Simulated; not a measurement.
# Ge6N8, r2SCAN: a self-consistent calculation at fixed positions

Program: an electronic-structure code (development build), plane waves with its own PAW datasets. The cell is strained, with displaced atoms. It was generated, and needn't be a real material.

## Input

Lengths are in Å, energies in eV and positions fractional. Keys for the starting density, mixing and convergence are left out.

```yaml
crystal:
  lattice:
    - [-0.065108, 4.225304, 4.228161]
    - [4.11537, -0.060436, 4.223489]
    - [4.111599, 4.216861, -0.056666]
  atoms:
    - { symbol: Ge, position: [0.659358, 0.604873, 0.617482] }
    - { symbol: Ge, position: [0.123446, 0.639052, 0.625711] }
    - { symbol: Ge, position: [0.640953, 0.612963, 0.093383] }
    - { symbol: Ge, position: [0.623437, 0.138359, 0.601546] }
    - { symbol: Ge, position: [0.978131, 0.999677, 0.005375] }
    - { symbol: Ge, position: [0.229628, 0.256623, 0.242565] }
    - { symbol: "N", position: [0.382844, 0.37776, 0.407672] }
    - { symbol: "N", position: [0.404803, 0.864273, 0.858617] }
    - { symbol: "N", position: [0.366341, 0.379507, 0.866423] }
    - { symbol: "N", position: [0.871542, 0.401184, 0.847384] }
    - { symbol: "N", position: [0.855237, 0.413407, 0.354208] }
    - { symbol: "N", position: [0.84801, 0.886965, 0.874832] }
    - { symbol: "N", position: [0.399179, 0.848841, 0.37862] }
    - { symbol: "N", position: [0.859269, 0.882, 0.396106] }
kpoints:
  mp_grid: { grid: [4, 4, 4], shift: [0.5, 0.0, 0.0] }
magnetization:
  spin_polarized: false
scf:
  occupations: { method: fermi_dirac, width: 0.0745 }
  lower_state_search: "off"
hamiltonian:
  pseudopotentials: { kind: paw }
  xc: r2scan
basis:
  ecutwfc: 500
```

## Result

- Free energy: -28894.1533 eV per cell, -2063.8681 eV per atom (its zero depends on the PAW datasets)
- Energy extrapolated to zero smearing: -28894.1533 eV per cell
- Valence electrons: 124
- k-points at the start of the run: 32
- Spin: not polarised

Electrons near each atom are the smooth valence density's integral over a sphere (radii in Å: Ge 1.40, N 1.02). The spheres may overlap, only waves up to 11 Å⁻¹ are summed, and the values aren't ionic charges.

| Atom | Electrons |
|---|---|
| Ge 1 | 13.88 |
| Ge 2 | 13.54 |
| Ge 3 | 13.71 |
| Ge 4 | 13.79 |
| Ge 5 | 13.67 |
| Ge 6 | 13.66 |
| N 7 | 5.01 |
| N 8 | 4.91 |
| N 9 | 5.01 |
| N 10 | 5.11 |
| N 11 | 5.10 |
| N 12 | 5.08 |
| N 13 | 4.89 |
| N 14 | 5.05 |

Long-wave Fourier components of the smooth valence density, as the integral over the cell of the density times exp(-iG·r), in electrons:

| h k l | d, Å | Re | Im |
|---|---|---|---|
| 1 0 0 | 4.899 | -3.17 | 11.1 |
| 0 1 0 | 4.891 | -8.53 | 5.10 |
| 0 0 1 | 4.885 | -6.04 | 6.44 |
| 1 1 1 | 4.798 | -6.36 | -6.70 |
| 1 1 0 | 4.254 | -1.66 | 0.64 |
| 1 0 1 | 4.251 | 0.10 | -0.69 |
| 0 1 1 | 4.145 | -1.84 | -0.71 |
| 0 1 -1 | 3.026 | 19.2 | 2.32 |
| 1 -1 0 | 2.993 | 18.5 | -2.22 |
| 1 0 -1 | 2.991 | 18.8 | 1.64 |
| 2 1 1 | 2.988 | 18.8 | 9.96 |
| 1 2 1 | 2.947 | 18.3 | 1.93 |
| 1 1 2 | 2.943 | 19.3 | 3.01 |
| 1 -1 1 | 2.575 | 25.6 | -15.2 |

This state isn't known to be the ground state.
